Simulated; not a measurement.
# Sr2GaTaO6, r2SCAN: a self-consistent calculation at fixed positions

Program: an electronic-structure code (development build), plane waves with its own PAW datasets. The cell is strained, with displaced atoms. It was generated, and needn't be a real material.

## Input

Lengths are in Å, energies in eV and positions fractional. Keys for the starting density, mixing and convergence are left out.

```yaml
crystal:
  lattice:
    - [0.006882, 5.574706, -0.030277]
    - [5.5818, 0.006882, -0.002352]
    - [2.796006, 2.812231, -3.948803]
  atoms:
    - { symbol: Sr, position: [0.768094, 0.270995, 0.469189] }
    - { symbol: Sr, position: [0.23097, 0.735399, 0.505008] }
    - { symbol: Ga, position: [0.009716, 0.975264, 0.012891] }
    - { symbol: Ta, position: [0.488233, 0.482821, 0.016656] }
    - { symbol: O, position: [0.236104, 0.254945, 0.513447] }
    - { symbol: O, position: [0.760941, 0.755099, 0.465127] }
    - { symbol: O, position: [0.221267, 0.243388, 0.004649] }
    - { symbol: O, position: [0.256528, 0.762675, 0.000791] }
    - { symbol: O, position: [0.775765, 0.734309, 0.024586] }
    - { symbol: O, position: [0.722196, 0.219593, 0.994846] }
kpoints:
  mp_grid: { grid: [4, 4, 5], shift: [0.0, 0.5, 0.0] }
magnetization:
  spin_polarized: false
scf:
  occupations: { method: fermi_dirac }
  lower_state_search: "off"
hamiltonian:
  pseudopotentials: { kind: paw }
  xc: r2scan
basis:
  ecutwfc: 500
```

## Result

- Free energy: -24269.7337 eV per cell, -2426.9734 eV per atom (its zero depends on the PAW datasets)
- Energy extrapolated to zero smearing: -24269.7337 eV per cell
- Valence electrons: 82
- k-points at the start of the run: 40
- Spin: not polarised

Electrons near each atom are the smooth valence density's integral over a sphere (radii in Å: Sr 1.40, Ga 1.40, Ta 1.40, O 0.95). The spheres may overlap, only waves up to 11 Å⁻¹ are summed, and the values aren't ionic charges.

| Atom | Electrons |
|---|---|
| Sr 1 | 8.06 |
| Sr 2 | 8.04 |
| Ga 3 | 13.92 |
| Ta 4 | 11.56 |
| O 5 | 5.80 |
| O 6 | 5.81 |
| O 7 | 5.80 |
| O 8 | 5.84 |
| O 9 | 5.79 |
| O 10 | 5.77 |

Long-wave Fourier components of the smooth valence density, as its integral over the cell times exp(-iG·r), in electrons:

| h k l | d, Å | Re | Im |
|---|---|---|---|
| 1 0 1 | 4.571 | 3.34 | -1.52 |
| 0 1 1 | 4.554 | 5.20 | 0.90 |
| 0 1 0 | 4.550 | 1.13 | 0.81 |
| 1 0 0 | 4.525 | 4.68 | -1.28 |
| 1 1 1 | 3.949 | 16.4 | 1.98 |
| 1 -1 0 | 3.939 | 16.1 | -3.07 |
| 0 0 1 | 3.932 | 16.7 | -4.19 |
| 1 1 2 | 2.798 | 14.4 | 1.63 |
| 1 -1 1 | 2.793 | 13.5 | -4.96 |
| 0 2 1 | 2.791 | 14.3 | 1.57 |
| 2 0 1 | 2.787 | 15.0 | -0.68 |
| 1 1 0 | 2.775 | 13.7 | 2.30 |
| 1 -1 -1 | 2.773 | 14.1 | -0.73 |
| 2 1 2 | 2.386 | -1.04 | -1.34 |

This state isn't known to be the ground state.
